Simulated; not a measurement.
# Ni6Si2Co, a composed functional: a self-consistent calculation at fixed positions

Program: an electronic-structure code (development build), plane waves with its own PAW datasets. The cell is a crystal's, with a point defect. It was generated, and needn't be a real material.

## Input

Lengths are in Å, energies in eV and positions fractional. Keys for the starting density, mixing and convergence are left out.

```yaml
crystal:
  lattice:
    - [-0.005052, 0.036353, 5.630524]
    - [4.713307, -3.295548, 2.790105]
    - [4.635898, 3.178237, -2.79841]
  atoms:
    - { symbol: Ni, position: [0.985472, 0.496453, 0.487658] }
    - { symbol: Ni, position: [0.495041, 0.005381, 0.495921] }
    - { symbol: Ni, position: [0.99148, 0.027862, 0.505703] }
    - { symbol: Ni, position: [0.501596, 0.491749, 0.987959] }
    - { symbol: Ni, position: [0.985383, 0.520892, 0.992053] }
    - { symbol: Si, position: [0.494269, 0.022306, 0.011361] }
    - { symbol: Si, position: [0.977508, 0.997042, 0.990691] }
    - { symbol: Ni, position: [0.483169, 0.511843, 0.499826] }
    - { symbol: Co, position: [0.489781, 0.231614, 0.216075] }
kpoints:
  mp_grid: { grid: [4, 4, 4], shift: [0.0, 0.0, 0.0] }
magnetization:
  spin_polarized: false
scf:
  occupations: { method: tetrahedron }
  lower_state_search: "off"
hamiltonian:
  pseudopotentials: { kind: paw }
  xc:
    exchange: { pbe: { weight: 1.0, kappa: 0.496, mu: 0.1501 } }
    correlation: pbe
basis:
  ecutwfc: 420
```

## Result

- Free energy: -41177.8784 eV per cell, -4575.3198 eV per atom (its zero depends on the PAW datasets)
- Valence electrons: 133
- k-points at the start of the run: 36
- Spin: not polarised

Electrons near each atom are the smooth valence density's integral over a sphere (radii in Å: Ni 1.38, Si 1.40, Co 1.39). The spheres may overlap, only waves up to 11 Å⁻¹ are summed, and the values aren't ionic charges.

| Atom | Electrons |
|---|---|
| Ni 1 | 16.89 |
| Ni 2 | 17.22 |
| Ni 3 | 17.17 |
| Ni 4 | 17.23 |
| Ni 5 | 17.18 |
| Si 6 | 3.45 |
| Si 7 | 2.67 |
| Ni 8 | 16.98 |
| Co 9 | 17.53 |

Long-wave Fourier components of the smooth valence density, as its integral over the cell times exp(-iG·r), in electrons:

| h k l | d, Å | Re | Im |
|---|---|---|---|
| 0 1 0 | 5.405 | -25.7 | -16.9 |
| 0 0 1 | 5.279 | -24.2 | -14.1 |
| 1 0 -1 | 4.826 | -2.23 | -12.8 |
| 1 1 0 | 4.819 | -2.76 | 13.5 |
| 0 1 1 | 4.673 | -40.8 | -2.04 |
| 1 0 0 | 4.285 | -14.6 | 0.99 |
| 1 1 -1 | 4.231 | -14.4 | 2.59 |
| 0 1 -1 | 3.254 | -12.3 | 2.42 |
| 1 -1 -1 | 3.187 | 13.2 | -13.7 |
| 1 2 0 | 3.161 | 11.4 | -0.40 |
| 1 1 1 | 3.131 | 11.6 | 11.6 |
| 1 0 -2 | 3.113 | 12.0 | -2.99 |
| 0 2 1 | 2.838 | -29.5 | 16.2 |
| 2 1 -1 | 2.815 | -12.8 | 4.93 |

This state isn't known to be the ground state.
